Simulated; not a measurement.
# OBCH4, r2SCAN50: a self-consistent calculation at fixed positions

Program: an electronic-structure code (development build), plane waves with its own PAW datasets. The system is an isolated atom, molecule or cluster in a periodic box.

## Input

Lengths are in Å, energies in eV and positions fractional. Keys for the starting density, mixing and convergence are left out.

```yaml
crystal:
  lattice:
    - [11.860718, 0.0, 0.0]
    - [0.0, 10.827721, 0.0]
    - [0.0, 0.0, 9.588367]
  atoms:
    - { symbol: O, position: [0.527266933, 0.455353249, 0.536505294] }
    - { symbol: B, position: [0.409398068, 0.434112734, 0.513961479] }
    - { symbol: C, position: [0.579961554, 0.537601437, 0.423687656], spin: 1.0 }
    - { symbol: H, position: [0.385173664, 0.367805009, 0.42141128] }
    - { symbol: H, position: [0.339922801, 0.505385726, 0.57858872] }
    - { symbol: H, position: [0.660077199, 0.555285228, 0.450215331] }
    - { symbol: H, position: [0.530473953, 0.632194991, 0.426021033] }
kpoints:
  mp_grid: { grid: [1, 1, 1], shift: [0, 0, 0] }
magnetization:
  spin_polarized: true
scf:
  occupations: { method: gaussian, width: 0.178 }
hamiltonian:
  pseudopotentials: { kind: paw }
  xc: r2scan50
basis:
  ecutwfc: 500
```

## Result

- Free energy: -1036.1883 eV per cell, -148.0269 eV per atom (its zero depends on the PAW datasets)
- Valence electrons: 17
- k-points at the start of the run: 1
- Spin: collinear
- Total spin moment of the cell: about 1.0 μB

Electrons near each atom are the smooth valence density's integral over a sphere (radii in Å: O 0.95, B 1.15, C 1.06, H 0.66). The spheres may overlap, only waves up to 11 Å⁻¹ are summed, and the values aren't ionic charges. The spin moments are the program's own, from other spheres that don't overlap.

| Atom | Electrons | Spin moment, μB |
|---|---|---|
| O 1 | 5.87 | 0.09 |
| B 2 | 3.52 | 0.00 |
| C 3 | 4.10 | 0.15 |
| H 4 | 0.82 | 0.00 |
| H 5 | 0.74 | 0.00 |
| H 6 | 1.00 | 0.00 |
| H 7 | 0.78 | 0.01 |

Long-wave Fourier components of the smooth valence density, as its integral over the cell times exp(-iG·r), in electrons:

| h k l | d, Å | Re | Im |
|---|---|---|---|
| 1 0 0 | 11.861 | -14.3 | 0.89 |
| 0 1 0 | 10.828 | -15.1 | -1.59 |
| 0 0 1 | 9.588 | -15.2 | -0.83 |
| 1 1 0 | 7.997 | 11.3 | 0.42 |
| 1 -1 0 | 7.997 | 14.2 | -2.43 |
| 1 0 1 | 7.457 | 13.9 | -0.16 |
| 1 0 -1 | 7.457 | 11.7 | -1.37 |
| 0 1 1 | 7.178 | 14.3 | 2.07 |
| 0 1 -1 | 7.178 | 12.7 | 1.07 |
| 1 1 1 | 6.141 | -12.0 | -0.30 |
| 1 1 -1 | 6.141 | -8.29 | -0.79 |
| 1 -1 1 | 6.141 | -13.0 | 1.36 |
| 1 -1 -1 | 6.141 | -12.4 | 3.22 |
| 2 0 0 | 5.930 | 8.27 | -2.17 |

This state isn't known to be the ground state.
